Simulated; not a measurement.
# Rb4Si2As4, PBE: a self-consistent calculation at fixed positions

Program: an electronic-structure code (development build), plane waves with its own PAW datasets. The cell is a known structure type with other elements put in, at an estimated volume. It was generated, and needn't be a real material.

## Input

Lengths are in Å, energies in eV and positions fractional. Keys for the starting density, mixing and convergence are left out.

```yaml
crystal:
  lattice:
    - [0.0, 0.0, 6.380592]
    - [7.168227, -3.762263, 3.190296]
    - [7.168227, 3.762263, -3.190296]
  atoms:
    - { symbol: Rb, position: [0.3356, 0.0173, 0.6885] }
    - { symbol: Rb, position: [0.6644, 0.9827, 0.3115] }
    - { symbol: Rb, position: [0.1644, 0.6885, 0.0173] }
    - { symbol: Rb, position: [0.8356, 0.3115, 0.9827] }
    - { symbol: Si, position: [0.25, 0.5, 0.5] }
    - { symbol: Si, position: [0.75, 0.5, 0.5] }
    - { symbol: As, position: [0.3458, 0.7452, 0.4368] }
    - { symbol: As, position: [0.6542, 0.2548, 0.5632] }
    - { symbol: As, position: [0.1542, 0.4368, 0.7452] }
    - { symbol: As, position: [0.8458, 0.5632, 0.2548] }
kpoints:
  mp_grid: { grid: [4, 3, 3], shift: [0.5, 0.5, 0.5] }
magnetization:
  spin_polarized: false
scf:
  occupations: { method: fermi_dirac }
  lower_state_search: "off"
hamiltonian:
  pseudopotentials: { kind: paw }
  xc: pbe
basis:
  ecutwfc: 420
```

## Result

- Free energy: -33769.9438 eV per cell, -3376.9944 eV per atom (its zero depends on the PAW datasets)
- Energy extrapolated to zero smearing: -33769.9429 eV per cell
- Valence electrons: 104
- k-points at the start of the run: 12
- Spin: not polarised

Electrons near each atom are the smooth valence density's integral over a sphere (radii in Å: Rb 1.40, Si 1.40, As 1.40). The spheres may overlap, only waves up to 11 Å⁻¹ are summed, and the values aren't ionic charges.

| Atom | Electrons |
|---|---|
| Rb 1 | 7.46 |
| Rb 2 | 7.46 |
| Rb 3 | 7.46 |
| Rb 4 | 7.46 |
| Si 5 | 3.55 |
| Si 6 | 3.55 |
| As 7 | 14.18 |
| As 8 | 14.18 |
| As 9 | 14.18 |
| As 10 | 14.18 |

Long-wave Fourier components of the smooth valence density, as its integral over the cell times exp(-iG·r), in electrons:

| h k l | d, Å | Re | Im |
|---|---|---|---|
| 0 1 1 | 7.168 | 21.3 | 0.00 |
| 0 0 1 | 6.663 | -23.3 | 0.00 |
| 0 1 0 | 6.663 | -23.3 | 0.00 |
| 0 1 2 | 4.034 | -10.3 | 0.00 |
| 0 2 1 | 4.034 | -10.3 | 0.00 |
| 1 0 -2 | 4.026 | -17.4 | 0.00 |
| 1 1 1 | 4.026 | -17.4 | 0.00 |
| 1 2 0 | 4.026 | 17.4 | 0.00 |
| 1 -1 -1 | 4.026 | 17.4 | 0.00 |
| 0 1 -1 | 3.762 | -23.2 | 0.00 |
| 0 2 2 | 3.584 | -43.6 | 0.00 |
| 0 0 2 | 3.331 | -1.52 | 0.00 |
| 0 2 0 | 3.331 | -1.52 | 0.00 |
| 2 1 -1 | 3.190 | 58.1 | 0.00 |

This state isn't known to be the ground state.
